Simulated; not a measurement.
# Se2Na2Te2, Hartree-Fock: a self-consistent calculation at fixed positions

Program: an electronic-structure code (development build), plane waves with its own PAW datasets. The cell is a known structure type with other elements put in, at an estimated volume. It was generated, and needn't be a real material.

## Input

Lengths are in Å, energies in eV and positions fractional. Keys for the starting density, mixing and convergence are left out.

```yaml
crystal:
  lattice:
    - [4.568302, 0.0, 0.0]
    - [0.0, 4.568302, 0.0]
    - [0.0, 0.0, 7.598981]
  atoms:
    - { symbol: Se, position: [0.25, 0.25, 0.723] }
    - { symbol: Se, position: [0.75, 0.75, 0.277] }
    - { symbol: Na, position: [0.25, 0.25, 0.151] }
    - { symbol: Na, position: [0.75, 0.75, 0.849] }
    - { symbol: Te, position: [0.75, 0.25, 0.5] }
    - { symbol: Te, position: [0.25, 0.75, 0.5] }
kpoints:
  mp_grid: { grid: [2, 2, 1], shift: [0, 0, 0] }
magnetization:
  spin_polarized: false
scf:
  occupations: { method: fermi_dirac }
hamiltonian:
  pseudopotentials: { kind: paw }
  xc: hf
basis:
  ecutwfc: 420
```

## Result

The hybrid ran on the mesh above. Its free energy and density were then corrected to a 4×4×3 mesh, by adding the change that a PBE run showed between the two meshes.

- Free energy: -27643.6063 eV per cell, -4607.2677 eV per atom (its zero depends on the PAW datasets)
- Valence electrons: 82
- k-points at the start of the run: 3
- Spin: not polarised

Electrons near each atom are the smooth valence density's integral over a sphere (radii in Å: Se 1.40, Na 1.40, Te 1.40). The spheres may overlap, only waves up to 11 Å⁻¹ are summed, and the values aren't ionic charges.

| Atom | Electrons |
|---|---|
| Se 1 | 15.08 |
| Se 2 | 15.08 |
| Na 3 | 8.15 |
| Na 4 | 8.15 |
| Te 5 | 13.89 |
| Te 6 | 13.89 |

Long-wave Fourier components of the smooth valence density, as its integral over the cell times exp(-iG·r), in electrons:

| h k l | d, Å | Re | Im |
|---|---|---|---|
| 0 0 1 | 7.599 | -24.2 | 0.00 |
| 0 1 1 | 3.915 | 13.1 | 0.00 |
| 0 1 -1 | 3.915 | -13.1 | 0.00 |
| 1 0 1 | 3.915 | 13.1 | 0.00 |
| 1 0 -1 | 3.915 | -13.1 | 0.00 |
| 0 0 2 | 3.800 | -5.98 | 0.00 |
| 1 1 0 | 3.230 | -16.9 | 0.00 |
| 1 -1 0 | 3.230 | 16.9 | 0.00 |
| 1 1 1 | 2.973 | -22.4 | 0.00 |
| 1 1 -1 | 2.973 | -22.4 | 0.00 |
| 1 -1 1 | 2.973 | 22.4 | 0.00 |
| 1 -1 -1 | 2.973 | 22.4 | 0.00 |
| 0 1 2 | 2.921 | -19.4 | 0.00 |
| 0 1 -2 | 2.921 | 19.4 | 0.00 |

This state isn't known to be the ground state.
